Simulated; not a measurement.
# BaSm2CoBr5, PBE: a self-consistent calculation at fixed positions

Program: an electronic-structure code (development build), plane waves with its own PAW datasets. The cell is a known structure type with other elements put in, then strained and with its atoms displaced. It was generated, and needn't be a real material.

## Input

Lengths are in Å, energies in eV and positions fractional. Keys for the starting density, mixing and convergence are left out.

```yaml
crystal:
  lattice:
    - [0.084074, 7.19497, -0.064926]
    - [4.613257, 0.054468, -0.076322]
    - [2.464566, 3.688595, -6.884534]
  atoms:
    - { symbol: Ba, position: [0.041247, 0.040215, 0.966926] }
    - { symbol: Sm, position: [0.729428, 0.193723, 0.58837] }
    - { symbol: Sm, position: [0.307593, 0.840348, 0.398383] }
    - { symbol: Co, position: [0.489633, 0.503751, 0.033068] }
    - { symbol: Br, position: [0.096777, 0.384469, 0.299099] }
    - { symbol: Br, position: [0.613029, 0.356592, 0.264712] }
    - { symbol: Br, position: [0.864837, 0.688256, 0.720659] }
    - { symbol: Br, position: [0.38818, 0.684327, 0.694557] }
    - { symbol: Br, position: [0.496877, 0.024572, 0.998781] }
kpoints:
  mp_grid: { grid: [3, 4, 3], shift: [0.5, 0.0, 0.0] }
magnetization:
  spin_polarized: false
scf:
  occupations: { method: fermi_dirac }
  lower_state_search: "off"
hamiltonian:
  pseudopotentials: { kind: paw }
  xc: pbe
basis:
  ecutwfc: 420
```

## Result

- Free energy: -41479.9778 eV per cell, -4608.8864 eV per atom (its zero depends on the PAW datasets)
- Energy extrapolated to zero smearing: -41479.1388 eV per cell
- Valence electrons: 94
- k-points at the start of the run: 19
- Spin: not polarised

Electrons near each atom are the smooth valence density's integral over a sphere (radii in Å: Ba 1.40, Sm 1.40, Co 1.39, Br 1.40). The spheres may overlap, only waves up to 11 Å⁻¹ are summed, and the values aren't ionic charges.

| Atom | Electrons |
|---|---|
| Ba 1 | 7.35 |
| Sm 2 | 13.97 |
| Sm 3 | 13.90 |
| Co 4 | 16.87 |
| Br 5 | 6.30 |
| Br 6 | 6.25 |
| Br 7 | 6.27 |
| Br 8 | 6.23 |
| Br 9 | 6.43 |

Long-wave Fourier components of the smooth valence density, as its integral over the cell times exp(-iG·r), in electrons:

| h k l | d, Å | Re | Im |
|---|---|---|---|
| 0 0 1 | 6.810 | 0.75 | -2.75 |
| 1 0 1 | 6.408 | -23.6 | 3.00 |
| 1 0 0 | 6.314 | -21.0 | -1.26 |
| 0 1 1 | 4.412 | -13.4 | 3.99 |
| 0 1 0 | 4.324 | -4.28 | -1.07 |
| 1 1 1 | 3.923 | -5.51 | 0.55 |
| 1 0 2 | 3.870 | 5.39 | 5.72 |
| 1 -1 0 | 3.841 | -6.43 | 0.89 |
| 1 0 -1 | 3.809 | 2.24 | -7.38 |
| 2 0 1 | 3.596 | 26.9 | -8.45 |
| 1 1 2 | 3.456 | 30.3 | -9.90 |
| 0 0 2 | 3.405 | 14.5 | -3.96 |
| 1 -1 -1 | 3.372 | 32.1 | -1.29 |
| 1 1 0 | 3.345 | 27.6 | -4.38 |

This state isn't known to be the ground state.
